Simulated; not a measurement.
# As6La6, PBE: a self-consistent calculation at fixed positions

Program: an electronic-structure code (development build), plane waves with its own PAW datasets. The cell is a slab in vacuum. It was generated, and needn't be a real material.

## Input

Lengths are in Å, energies in eV and positions fractional. Keys for the starting density, mixing and convergence are left out.

```yaml
crystal:
  lattice:
    - [4.412679, 0.0, 0.0]
    - [-2.18084, -3.702975, 0.0]
    - [0.0, 0.0, 37.03565115]
  atoms:
    - { symbol: As, position: [0.703582, 0.226418, 0.27865194] }
    - { symbol: As, position: [0.383468, 0.568234, 0.38235694] }
    - { symbol: As, position: [0.970131, 0.905465, 0.48229731] }
    - { symbol: As, position: [0.5901, 0.242482, 0.57916962] }
    - { symbol: As, position: [0.187938, 0.543123, 0.67360765] }
    - { symbol: As, position: [0.912663, 0.840353, 0.76299367] }
    - { symbol: La, position: [0.414473, 0.561435, 0.23700634] }
    - { symbol: La, position: [0.945124, 0.902821, 0.3321335] }
    - { symbol: La, position: [0.724011, 0.265119, 0.42564028] }
    - { symbol: La, position: [0.292891, 0.539756, 0.51666899] }
    - { symbol: La, position: [0.900236, 0.898633, 0.61973608] }
    - { symbol: La, position: [0.558384, 0.201106, 0.70640274] }
kpoints:
  mp_grid: { grid: [5, 5, 1], shift: [0.5, 0.0, 0.0] }
magnetization:
  spin_polarized: false
scf:
  occupations: { method: fermi_dirac }
hamiltonian:
  pseudopotentials: { kind: paw }
  xc: pbe
basis:
  ecutwfc: 420
efield:
  axis: 3
  dipole_correction: true
```

## Result

- Free energy: -66649.4155 eV per cell, -5554.1180 eV per atom (its zero depends on the PAW datasets)
- Energy extrapolated to zero smearing: -66649.2445 eV per cell
- Valence electrons: 156
- k-points at the start of the run: 13
- Spin: not polarised

Electrons near each atom are the smooth valence density's integral over a sphere (radii in Å: As 1.40, La 1.40). The spheres may overlap, only waves up to 11 Å⁻¹ are summed, and the values aren't ionic charges.

| Atom | Electrons |
|---|---|
| As 1 | 14.22 |
| As 2 | 14.23 |
| As 3 | 14.32 |
| As 4 | 14.14 |
| As 5 | 14.34 |
| As 6 | 13.64 |
| La 7 | 8.21 |
| La 8 | 8.20 |
| La 9 | 8.20 |
| La 10 | 8.26 |
| La 11 | 8.23 |
| La 12 | 8.32 |

Long-wave Fourier components of the smooth valence density, as its integral over the cell times exp(-iG·r), in electrons:

| h k l | d, Å | Re | Im |
|---|---|---|---|
| 0 0 1 | 37.036 | -83.4 | 2.69 |
| 0 0 2 | 18.518 | -20.7 | -1.27 |
| 0 0 3 | 12.345 | 22.6 | -1.21 |
| 0 0 4 | 9.259 | 17.8 | 2.22 |
| 0 0 5 | 7.407 | -8.13 | -3.84 |
| 0 0 6 | 6.173 | -12.9 | 2.29 |
| 0 0 7 | 5.291 | -2.51 | 5.98 |
| 0 0 8 | 4.630 | 16.5 | -5.22 |
| 0 0 9 | 4.115 | -7.74 | -17.4 |
| 1 0 0 | 3.802 | 1.27 | 11.5 |
| 1 0 1 | 3.782 | 4.74 | 13.2 |
| 1 0 -1 | 3.782 | -3.88 | -17.4 |
| 1 -1 0 | 3.779 | 5.77 | 1.72 |
| 1 -1 1 | 3.760 | 9.63 | 1.32 |

This state isn't known to be the ground state.
